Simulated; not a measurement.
# Si2O6Na4, PBE: a self-consistent calculation at fixed positions

Program: an electronic-structure code (development build), plane waves with its own PAW datasets. The cell is a known structure type with other elements put in, at an estimated volume, with no exact symmetry. It was generated, and needn't be a real material.

## Input

Lengths are in Å, energies in eV and positions fractional. Keys for the starting density, mixing and convergence are left out.

```yaml
crystal:
  lattice:
    - [0.01591301, 6.04690904, -0.03047439]
    - [5.03479132, -3.00966962, 0.07083916]
    - [-0.05128403, 0.02434856, -4.90124706]
  atoms:
    - { symbol: Si, position: [0.171101, 0.001804, 0.446057] }
    - { symbol: Si, position: [0.832753, 0.982395, 0.917302] }
    - { symbol: O, position: [0.416621, 0.270163, 0.509155] }
    - { symbol: O, position: [0.592656, 0.741265, 0.019358] }
    - { symbol: O, position: [0.169344, 0.763349, 0.499904] }
    - { symbol: O, position: [0.845004, 0.239574, 0.001165] }
    - { symbol: Na, position: [0.499683, 0.347299, 0.999654] }
    - { symbol: Na, position: [0.479124, 0.659637, 0.517538] }
    - { symbol: Na, position: [0.155013, 0.646097, 0.013483] }
    - { symbol: Na, position: [0.820786, 0.325274, 0.499532] }
    - { symbol: O, position: [0.082824, 0.999839, 0.118317] }
    - { symbol: O, position: [0.923642, 0.988398, 0.610969] }
kpoints:
  mp_grid: { grid: [4, 4, 4], shift: [0.0, 0.5, 0.5] }
magnetization:
  spin_polarized: true
scf:
  occupations: { method: fermi_dirac }
hamiltonian:
  pseudopotentials: { kind: paw }
  xc: pbe
basis:
  ecutwfc: 420
```

## Result

- Free energy: -10632.7634 eV per cell, -886.0636 eV per atom (its zero depends on the PAW datasets)
- Energy extrapolated to zero smearing: -10632.7634 eV per cell
- Valence electrons: 80
- k-points at the start of the run: 32
- Spin: collinear, with every site's spin moment under 0.01 μB

Electrons near each atom are the smooth valence density's integral over a sphere (radii in Å: Si 1.40, O 0.95, Na 1.40). The spheres may overlap, only waves up to 11 Å⁻¹ are summed, and the values aren't ionic charges.

| Atom | Electrons |
|---|---|
| Si 1 | 8.46 |
| Si 2 | 8.16 |
| O 3 | 5.90 |
| O 4 | 5.92 |
| O 5 | 6.00 |
| O 6 | 5.91 |
| Na 7 | 8.51 |
| Na 8 | 8.53 |
| Na 9 | 8.46 |
| Na 10 | 8.38 |
| O 11 | 5.90 |
| O 12 | 6.02 |

Long-wave Fourier components of the smooth valence density, as the integral over the cell of the density times exp(-iG·r), in electrons:

| h k l | d, Å | Re | Im |
|---|---|---|---|
| 1 0 0 | 5.198 | 0.51 | -0.68 |
| 1 -1 0 | 5.173 | 2.28 | 0.53 |
| 0 1 0 | 5.042 | -1.48 | 0.08 |
| 0 0 1 | 4.900 | -0.27 | -0.08 |
| 1 -1 1 | 3.593 | -2.83 | 2.26 |
| 1 0 -1 | 3.570 | 5.21 | 2.12 |
| 1 0 1 | 3.561 | -2.86 | 0.33 |
| 0 1 -1 | 3.552 | -1.70 | 0.00 |
| 1 -1 -1 | 3.523 | 4.83 | 0.20 |
| 0 1 1 | 3.477 | -0.89 | -0.12 |
| 2 -1 0 | 3.023 | -25.1 | -0.72 |
| 1 1 0 | 2.945 | 26.8 | 1.37 |
| 1 -2 0 | 2.931 | 23.3 | -0.58 |
| 2 0 0 | 2.599 | 9.88 | 0.64 |

This state isn't known to be the ground state.
